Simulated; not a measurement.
# K2Rh4P4, PBE: a self-consistent calculation at fixed positions

Program: an electronic-structure code (development build), plane waves with its own PAW datasets. The cell is a slab in vacuum. It was generated, and needn't be a real material.

## Input

Lengths are in Å, energies in eV and positions fractional. Keys for the starting density, mixing and convergence are left out.

```yaml
crystal:
  lattice:
    - [3.918598, 0.0, 0.0]
    - [0.177352, -3.782965, 0.0]
    - [0.0, 0.0, 28.72729909]
  atoms:
    - { symbol: K, position: [0.682514, 0.657004, 0.40964322] }
    - { symbol: K, position: [0.127826, 0.036107, 0.64520741] }
    - { symbol: Rh, position: [0.667711, 0.160026, 0.29588581] }
    - { symbol: Rh, position: [0.151411, 0.571415, 0.52718771] }
    - { symbol: Rh, position: [0.19387, 0.639353, 0.29939287] }
    - { symbol: Rh, position: [0.66809, 0.089017, 0.52972155] }
    - { symbol: P, position: [0.151779, 0.12832, 0.47640327] }
    - { symbol: P, position: [0.597193, 0.520639, 0.7041142] }
    - { symbol: P, position: [0.173393, 0.174162, 0.3496191] }
    - { symbol: P, position: [0.624157, 0.586019, 0.57925276] }
kpoints:
  mp_grid: { grid: [5, 5, 1], shift: [0.0, 0.5, 0.0] }
magnetization:
  spin_polarized: false
scf:
  occupations: { method: fermi_dirac, width: 0.0353 }
  lower_state_search: "off"
hamiltonian:
  pseudopotentials: { kind: paw }
  xc: pbe
efield:
  axis: 3
  dipole_correction: true
basis:
  ecutwfc: 420
```

## Result

- Free energy: -31709.7757 eV per cell, -3170.9776 eV per atom (its zero depends on the PAW datasets)
- Energy extrapolated to zero smearing: -31709.7556 eV per cell
- Valence electrons: 106
- k-points at the start of the run: 13
- Spin: not polarised

Electrons near each atom are the smooth valence density's integral over a sphere (radii in Å: K 1.40, Rh 1.40, P 1.39). The spheres may overlap, only waves up to 11 Å⁻¹ are summed, and the values aren't ionic charges.

| Atom | Electrons |
|---|---|
| K 1 | 7.88 |
| K 2 | 7.89 |
| Rh 3 | 16.13 |
| Rh 4 | 16.52 |
| Rh 5 | 16.25 |
| Rh 6 | 16.46 |
| P 7 | 4.72 |
| P 8 | 3.85 |
| P 9 | 4.66 |
| P 10 | 4.68 |

Long-wave Fourier components of the smooth valence density, as its integral over the cell times exp(-iG·r), in electrons:

| h k l | d, Å | Re | Im |
|---|---|---|---|
| 0 0 1 | 28.727 | -69.7 | -21.7 |
| 0 0 2 | 14.364 | 6.78 | 5.90 |
| 0 0 3 | 9.576 | 9.55 | 29.9 |
| 0 0 4 | 7.182 | 23.0 | -39.7 |
| 0 0 5 | 5.745 | -43.5 | 15.5 |
| 0 0 6 | 4.788 | 20.0 | 2.74 |
| 0 0 7 | 4.104 | 13.3 | 13.7 |
| 1 0 0 | 3.914 | -0.34 | -0.13 |
| 1 0 1 | 3.878 | -0.29 | 1.72 |
| 1 0 -1 | 3.878 | -1.95 | -3.13 |
| 0 1 0 | 3.783 | -1.22 | -1.03 |
| 1 0 2 | 3.777 | -0.01 | -0.26 |
| 1 0 -2 | 3.777 | 5.06 | 5.81 |
| 0 1 1 | 3.751 | 0.69 | 2.86 |

This state isn't known to be the ground state.
